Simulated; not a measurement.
# DyRu2Si2, PBE: a self-consistent calculation at fixed positions

Program: an electronic-structure code (development build), plane waves with its own PAW datasets. The cell is strained, with displaced atoms. It was generated, and needn't be a real material.

## Input

Lengths are in Å, energies in eV and positions fractional. Keys for the starting density, mixing and convergence are left out.

```yaml
crystal:
  lattice:
    - [0.086011, 4.110895, -0.101263]
    - [4.077996, 0.086011, -0.001321]
    - [2.083506, 2.213664, -4.815148]
  atoms:
    - { symbol: Dy, position: [0.024667, 0.939394, 0.001638] }
    - { symbol: Ru, position: [0.73451, 0.191244, 0.556819] }
    - { symbol: Ru, position: [0.317796, 0.738098, 0.467447] }
    - { symbol: Si, position: [0.343892, 0.334854, 0.254402] }
    - { symbol: Si, position: [0.673001, 0.616254, 0.675236] }
kpoints:
  mp_grid: { grid: [5, 5, 4], shift: [0.5, 0.0, 0.0] }
magnetization:
  spin_polarized: false
scf:
  occupations: { method: fermi_dirac }
  lower_state_search: "off"
hamiltonian:
  pseudopotentials: { kind: paw }
  xc: pbe
basis:
  ecutwfc: 420
```

## Result

- Free energy: -23632.7971 eV per cell, -4726.5594 eV per atom (its zero depends on the PAW datasets)
- Energy extrapolated to zero smearing: -23632.4004 eV per cell
- Valence electrons: 60
- k-points at the start of the run: 51
- Spin: not polarised

Electrons near each atom are the smooth valence density's integral over a sphere (radii in Å: Dy 1.40, Ru 1.40, Si 1.40). The spheres may overlap, only waves up to 11 Å⁻¹ are summed, and the values aren't ionic charges.

| Atom | Electrons |
|---|---|
| Dy 1 | 17.96 |
| Ru 2 | 15.83 |
| Ru 3 | 15.74 |
| Si 4 | 3.94 |
| Si 5 | 4.88 |

Long-wave Fourier components of the smooth valence density, as its integral over the cell times exp(-iG·r), in electrons:

| h k l | d, Å | Re | Im |
|---|---|---|---|
| 0 0 1 | 4.760 | -9.90 | 1.49 |
| 1 0 1 | 3.838 | 11.5 | -2.80 |
| 0 1 0 | 3.748 | 14.6 | 5.84 |
| 0 1 1 | 3.745 | 14.7 | 4.95 |
| 1 0 0 | 3.704 | 6.60 | -1.15 |
| 1 1 1 | 2.955 | -4.80 | 3.80 |
| 1 -1 0 | 2.833 | -4.71 | 0.35 |
| 1 0 2 | 2.572 | 16.7 | -3.06 |
| 1 1 2 | 2.550 | 26.8 | 0.60 |
| 0 1 -1 | 2.505 | 4.84 | 2.22 |
| 0 1 2 | 2.503 | 4.74 | 4.01 |
| 1 1 0 | 2.472 | 24.6 | 3.14 |
| 1 -1 1 | 2.472 | 23.0 | -12.5 |
| 1 0 -1 | 2.453 | 19.6 | -2.55 |

This state isn't known to be the ground state.
